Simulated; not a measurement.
# Bi4O8Sb, r2SCAN: a self-consistent calculation at fixed positions

Program: an electronic-structure code (development build), plane waves with its own PAW datasets. The cell is a crystal's, with a point defect. It was generated, and needn't be a real material.

## Input

Lengths are in Å, energies in eV and positions fractional. Keys for the starting density, mixing and convergence are left out.

```yaml
crystal:
  lattice:
    - [0.038413, 5.281333, -0.022102]
    - [6.600474, -2.594257, -0.099513]
    - [1.920399, 0.035684, -5.57944]
  atoms:
    - { symbol: Bi, position: [0.486321, 0.494515, 0.990534] }
    - { symbol: Bi, position: [0.995909, 0.494762, 0.508286] }
    - { symbol: Bi, position: [0.270508, 0.0006, 0.761016] }
    - { symbol: Bi, position: [0.726434, 0.003347, 0.251113] }
    - { symbol: O, position: [0.24126, 0.353812, 0.354427] }
    - { symbol: O, position: [0.882871, 0.642963, 0.151055] }
    - { symbol: O, position: [0.746393, 0.636588, 0.652233] }
    - { symbol: O, position: [0.128025, 0.3561, 0.841709] }
    - { symbol: O, position: [0.511976, 0.188592, 0.021248] }
    - { symbol: O, position: [0.331069, 0.810363, 0.469703] }
    - { symbol: O, position: [0.495032, 0.811231, 0.980124] }
    - { symbol: O, position: [0.672031, 0.186228, 0.523889] }
    - { symbol: Sb, position: [0.849909, 0.101611, 0.750493] }
kpoints:
  mp_grid: { grid: [4, 3, 3], shift: [0.5, 0.0, 0.5] }
magnetization:
  spin_polarized: false
scf:
  occupations: { method: fermi_dirac, width: 0.0165 }
  lower_state_search: "off"
hamiltonian:
  pseudopotentials: { kind: paw }
  xc: r2scan
basis:
  ecutwfc: 500
```

## Result

- Free energy: -60676.1303 eV per cell, -4667.3946 eV per atom (its zero depends on the PAW datasets)
- Energy extrapolated to zero smearing: -60676.1287 eV per cell
- Valence electrons: 123
- k-points at the start of the run: 18
- Spin: not polarised

Electrons near each atom are the smooth valence density's integral over a sphere (radii in Å: Bi 1.40, O 0.95, Sb 1.40). The spheres may overlap, only waves up to 11 Å⁻¹ are summed, and the values aren't ionic charges.

| Atom | Electrons |
|---|---|
| Bi 1 | 12.85 |
| Bi 2 | 13.00 |
| Bi 3 | 12.79 |
| Bi 4 | 12.70 |
| O 5 | 5.60 |
| O 6 | 5.56 |
| O 7 | 5.62 |
| O 8 | 5.76 |
| O 9 | 5.68 |
| O 10 | 5.63 |
| O 11 | 5.70 |
| O 12 | 5.99 |
| Sb 13 | 14.23 |

Long-wave Fourier components of the smooth valence density, as its integral over the cell times exp(-iG·r), in electrons:

| h k l | d, Å | Re | Im |
|---|---|---|---|
| 0 1 0 | 6.223 | 4.50 | -8.78 |
| 0 0 1 | 5.546 | 0.51 | 13.5 |
| 0 1 1 | 5.092 | 8.65 | 8.18 |
| 1 0 0 | 4.880 | -4.07 | 8.75 |
| 1 -1 0 | 4.843 | -9.17 | 12.5 |
| 1 0 1 | 3.951 | -13.8 | 4.71 |
| 1 -1 -1 | 3.898 | 16.3 | -1.91 |
| 0 1 -1 | 3.578 | -5.52 | -6.32 |
| 1 -1 1 | 3.440 | 22.9 | 0.37 |
| 1 0 -1 | 3.432 | -24.8 | -6.80 |
| 1 1 0 | 3.280 | -7.22 | 3.00 |
| 1 -2 0 | 3.245 | -21.7 | 7.39 |
| 1 1 1 | 3.240 | 26.4 | 10.3 |
| 0 2 1 | 3.223 | 9.03 | 3.97 |

This state isn't known to be the ground state.
